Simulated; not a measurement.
# LiBa2OsO6, PBE: a self-consistent calculation at fixed positions

Program: an electronic-structure code (development build), plane waves with its own PAW datasets. The cell is strained, with displaced atoms. It was generated, and needn't be a real material.

## Input

Lengths are in Å, energies in eV and positions fractional. Keys for the starting density, mixing and convergence are left out.

```yaml
crystal:
  lattice:
    - [0.023424, 4.153416, 4.066921]
    - [4.103004, 0.071304, 4.019042]
    - [4.208124, 4.210657, -0.033816]
  atoms:
    - { symbol: Li, position: [0.500662, 0.480748, 0.520359] }
    - { symbol: Ba, position: [0.246419, 0.28768, 0.235665] }
    - { symbol: Ba, position: [0.741819, 0.771275, 0.761786] }
    - { symbol: Os, position: [0.993276, 0.978336, 0.001946] }
    - { symbol: O, position: [0.769056, 0.215272, 0.227639] }
    - { symbol: O, position: [0.251359, 0.756435, 0.239874] }
    - { symbol: O, position: [0.245599, 0.759617, 0.739994] }
    - { symbol: O, position: [0.747426, 0.218477, 0.801661] }
    - { symbol: O, position: [0.21586, 0.266745, 0.752676] }
    - { symbol: O, position: [0.781518, 0.775777, 0.244801] }
kpoints:
  mp_grid: { grid: [4, 4, 4], shift: [0.0, 0.0, 0.5] }
magnetization:
  spin_polarized: false
scf:
  occupations: { method: fermi_dirac }
  lower_state_search: "off"
hamiltonian:
  pseudopotentials: { kind: paw }
  xc: pbe
basis:
  ecutwfc: 420
```

## Result

- Free energy: -26897.2092 eV per cell, -2689.7209 eV per atom (its zero depends on the PAW datasets)
- Energy extrapolated to zero smearing: -26897.1271 eV per cell
- Valence electrons: 75
- k-points at the start of the run: 32
- Spin: not polarised

Electrons near each atom are the smooth valence density's integral over a sphere (radii in Å: Li 1.40, Ba 1.40, Os 1.40, O 0.95). The spheres may overlap, only waves up to 11 Å⁻¹ are summed, and the values aren't ionic charges.

| Atom | Electrons |
|---|---|
| Li 1 | 3.03 |
| Ba 2 | 7.39 |
| Ba 3 | 7.38 |
| Os 4 | 16.04 |
| O 5 | 5.67 |
| O 6 | 5.59 |
| O 7 | 5.61 |
| O 8 | 5.72 |
| O 9 | 5.59 |
| O 10 | 5.84 |

Long-wave Fourier components of the smooth valence density, as its integral over the cell times exp(-iG·r), in electrons:

| h k l | d, Å | Re | Im |
|---|---|---|---|
| 0 0 1 | 4.827 | 13.8 | 0.00 |
| 1 1 1 | 4.774 | 13.5 | 1.70 |
| 1 0 0 | 4.741 | 12.5 | 0.29 |
| 0 1 0 | 4.667 | 12.1 | 1.57 |
| 1 0 1 | 4.145 | 13.1 | 1.64 |
| 0 1 1 | 4.142 | 13.3 | -0.40 |
| 1 1 0 | 4.059 | 13.3 | 6.27 |
| 1 1 2 | 2.976 | 8.66 | -1.31 |
| 1 0 -1 | 2.929 | 8.20 | 3.37 |
| 2 1 1 | 2.906 | 8.54 | 3.13 |
| 0 1 -1 | 2.894 | 8.26 | -0.20 |
| 1 -1 0 | 2.885 | 7.70 | 3.36 |
| 1 2 1 | 2.870 | 7.95 | 1.27 |
| 0 1 2 | 2.528 | 5.61 | 0.34 |

This state isn't known to be the ground state.
